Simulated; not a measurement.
# Cl, PBE: a self-consistent calculation at fixed positions

Program: an electronic-structure code (development build), plane waves with its own PAW datasets. The system is an isolated atom, molecule or cluster in a periodic box.

## Input

Lengths are in Å, energies in eV and positions fractional. Keys for the starting density, mixing and convergence are left out.

```yaml
crystal:
  lattice:
    - [9.408838, 0.0, 0.0]
    - [0.0, 7.887063, 0.0]
    - [0.0, 0.0, 7.725846]
  atoms:
    - { symbol: Cl, position: [0.953953, 0.542377, 0.944217] }
kpoints:
  mp_grid: { grid: [1, 1, 1], shift: [0.0, 0.0, 0.0] }
magnetization:
  spin_polarized: false
scf:
  occupations: { method: fermi_dirac }
  lower_state_search: "off"
hamiltonian:
  pseudopotentials: { kind: paw }
  xc: pbe
basis:
  ecutwfc: 420
```

## Result

- Free energy: -1077.9585 eV per cell, -1077.9585 eV per atom (its zero depends on the PAW datasets)
- Energy extrapolated to zero smearing: -1077.8234 eV per cell
- Valence electrons: 7
- k-points at the start of the run: 1
- Spin: not polarised

Electrons near each atom are the smooth valence density's integral over a sphere (radii in Å: Cl 1.28). The spheres may overlap, only waves up to 11 Å⁻¹ are summed, and the values aren't ionic charges.

| Atom | Electrons |
|---|---|
| Cl 1 | 5.82 |

Long-wave Fourier components of the smooth valence density, as its integral over the cell times exp(-iG·r), in electrons:

| h k l | d, Å | Re | Im |
|---|---|---|---|
| 1 0 0 | 9.409 | 6.21 | 1.85 |
| 0 1 0 | 7.887 | -6.06 | 1.65 |
| 0 0 1 | 7.726 | 5.87 | 2.15 |
| 1 1 0 | 6.044 | -5.82 | -0.13 |
| 1 -1 0 | 6.044 | -4.94 | -3.07 |
| 1 0 1 | 5.971 | 4.65 | 3.46 |
| 1 0 -1 | 5.971 | 5.78 | -0.35 |
| 0 1 1 | 5.519 | -5.59 | -0.47 |
| 0 1 -1 | 5.519 | -4.58 | 3.25 |
| 1 1 1 | 4.761 | -4.85 | -1.90 |
| 1 1 -1 | 4.761 | -4.94 | 1.68 |
| 1 -1 1 | 4.761 | -3.21 | -4.10 |
| 1 -1 -1 | 4.761 | -5.10 | -1.06 |
| 2 0 0 | 4.704 | 4.33 | 2.83 |

This state isn't known to be the ground state.
